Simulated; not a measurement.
# O2LiCr, r2SCAN: a self-consistent calculation at fixed positions

Program: an electronic-structure code (development build), plane waves with its own PAW datasets. The cell is strained, with displaced atoms. It was generated, and needn't be a real material.

## Input

Lengths are in Å, energies in eV and positions fractional. Keys for the starting density, mixing and convergence are left out.

```yaml
crystal:
  lattice:
    - [2.915119, -0.052548, -0.004969]
    - [-1.503068, 2.595839, -0.025541]
    - [0.022098, -1.766701, 4.82759]
  atoms:
    - { symbol: O, position: [0.248725, 0.467416, 0.73159] }
    - { symbol: O, position: [0.796507, 0.579923, 0.308854] }
    - { symbol: Li, position: [0.020983, 0.005288, 0.003269] }
    - { symbol: Cr, position: [0.519559, 0.037618, 0.509301] }
kpoints:
  mp_grid: { grid: [7, 7, 4], shift: [0.5, 0.5, 0.5] }
magnetization:
  spin_polarized: true
scf:
  occupations: { method: fermi_dirac, width: 0.0172 }
hamiltonian:
  pseudopotentials: { kind: paw }
  xc: r2scan
basis:
  ecutwfc: 500
```

## Result

- Free energy: -4729.2010 eV per cell, -1182.3002 eV per atom (its zero depends on the PAW datasets)
- Energy extrapolated to zero smearing: -4729.2010 eV per cell
- Valence electrons: 29
- k-points at the start of the run: 98
- Spin: collinear
- Total spin moment of the cell: about 3.0 μB

Electrons near each atom are the smooth valence density's integral over a sphere (radii in Å: O 0.95, Li 1.40, Cr 1.40). The spheres may overlap, only waves up to 11 Å⁻¹ are summed, and the values aren't ionic charges. The spin moments are the program's own, from other spheres that don't overlap.

| Atom | Electrons | Spin moment, μB |
|---|---|---|
| O 1 | 5.80 | 0.05 |
| O 2 | 5.82 | 0.04 |
| Li 3 | 3.09 | 0.00 |
| Cr 4 | 14.34 | 2.34 |

Long-wave Fourier components of the smooth valence density, as the integral over the cell of the density times exp(-iG·r), in electrons:

| h k l | d, Å | Re | Im |
|---|---|---|---|
| 0 0 1 | 4.808 | -11.8 | 0.98 |
| 0 1 -1 | 2.538 | -7.35 | 1.46 |
| 1 -1 0 | 2.531 | -4.90 | -1.09 |
| 1 0 0 | 2.454 | -5.19 | 0.61 |
| 1 -1 1 | 2.430 | 2.00 | 1.18 |
| 0 0 2 | 2.404 | 3.03 | 0.71 |
| 0 1 0 | 2.402 | 2.29 | -0.85 |
| 1 0 -1 | 2.369 | 1.98 | -0.58 |
| 0 1 -2 | 2.114 | 15.0 | -0.15 |
| 1 -1 -1 | 2.088 | 14.2 | 1.84 |
| 1 0 1 | 2.039 | 13.7 | -2.99 |
| 1 -1 2 | 1.928 | -3.40 | -0.58 |
| 1 0 -2 | 1.901 | -3.01 | 0.11 |
| 0 1 1 | 1.897 | -1.50 | 0.89 |

This state isn't known to be the ground state.
